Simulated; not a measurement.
# LiTbNd, PBE: a self-consistent calculation at fixed positions

Program: an electronic-structure code (development build), plane waves with its own PAW datasets. The cell is a known structure type with other elements put in, at an estimated volume. It was generated, and needn't be a real material.

## Input

Lengths are in Å, energies in eV and positions fractional. Keys for the starting density, mixing and convergence are left out.

```yaml
crystal:
  lattice:
    - [0.0, 5.48876457, 0.0]
    - [5.48876457, 0.0, 0.0]
    - [2.74438178, 2.74438178, -5.77728824]
  atoms:
    - { symbol: Li, position: [0.0, 0.0, 0.0] }
    - { symbol: Tb, position: [0.25, 0.75, 0.5], spin: 6.0 }
    - { symbol: Nd, position: [0.5, 0.5, 0.0], spin: -3.0 }
kpoints:
  mp_grid: { grid: [4, 4, 3], shift: [0.5, 0.5, 0.5] }
magnetization:
  spin_polarized: true
scf:
  occupations: { method: fermi_dirac, width: 0.0249 }
hamiltonian:
  pseudopotentials: { kind: paw }
  xc: pbe
basis:
  ecutwfc: 420
```

## Result

- Free energy: -17476.6524 eV per cell, -5825.5508 eV per atom (its zero depends on the PAW datasets)
- Energy extrapolated to zero smearing: -17476.6371 eV per cell
- Valence electrons: 36
- k-points at the start of the run: 24 (the crystal's symmetry wasn't imposed)
- Spin: collinear
- Total spin moment of the cell: about 1.4 μB

Electrons near each atom are the smooth valence density's integral over a sphere (radii in Å: Li 1.40, Tb 1.40, Nd 1.40). The spheres may overlap, only waves up to 11 Å⁻¹ are summed, and the values aren't ionic charges. The spin moments are the program's own, from other spheres that don't overlap.

| Atom | Electrons | Spin moment, μB |
|---|---|---|
| Li 1 | 2.34 | -0.02 |
| Tb 2 | 16.60 | 5.48 |
| Nd 3 | 11.47 | -3.83 |

Long-wave Fourier components of the smooth valence density, as its integral over the cell times exp(-iG·r), in electrons:

| h k l | d, Å | Re | Im |
|---|---|---|---|
| 0 0 1 | 5.777 | -2.60 | 0.00 |
| 0 1 0 | 4.958 | -7.72 | 15.1 |
| 1 0 0 | 4.958 | -7.72 | -15.1 |
| 0 1 1 | 4.958 | -7.71 | -15.1 |
| 1 0 1 | 4.958 | -7.72 | 15.1 |
| 1 -1 0 | 3.881 | -3.11 | 0.01 |
| 1 1 1 | 3.881 | -3.10 | 0.00 |
| 1 1 0 | 3.222 | 21.2 | 0.01 |
| 1 -1 1 | 3.222 | 21.2 | 0.00 |
| 1 -1 -1 | 3.222 | 21.2 | 0.01 |
| 1 1 2 | 3.222 | 21.2 | 0.01 |
| 0 1 -1 | 3.153 | -5.25 | -11.9 |
| 1 0 -1 | 3.153 | -5.25 | 11.9 |
| 0 1 2 | 3.153 | -5.25 | 11.9 |

A later search on this cell and these settings reached a state 32 meV per atom lower, so the state above isn't the ground state. An open f shell has many self-consistent states, and a run often ends in a higher one.
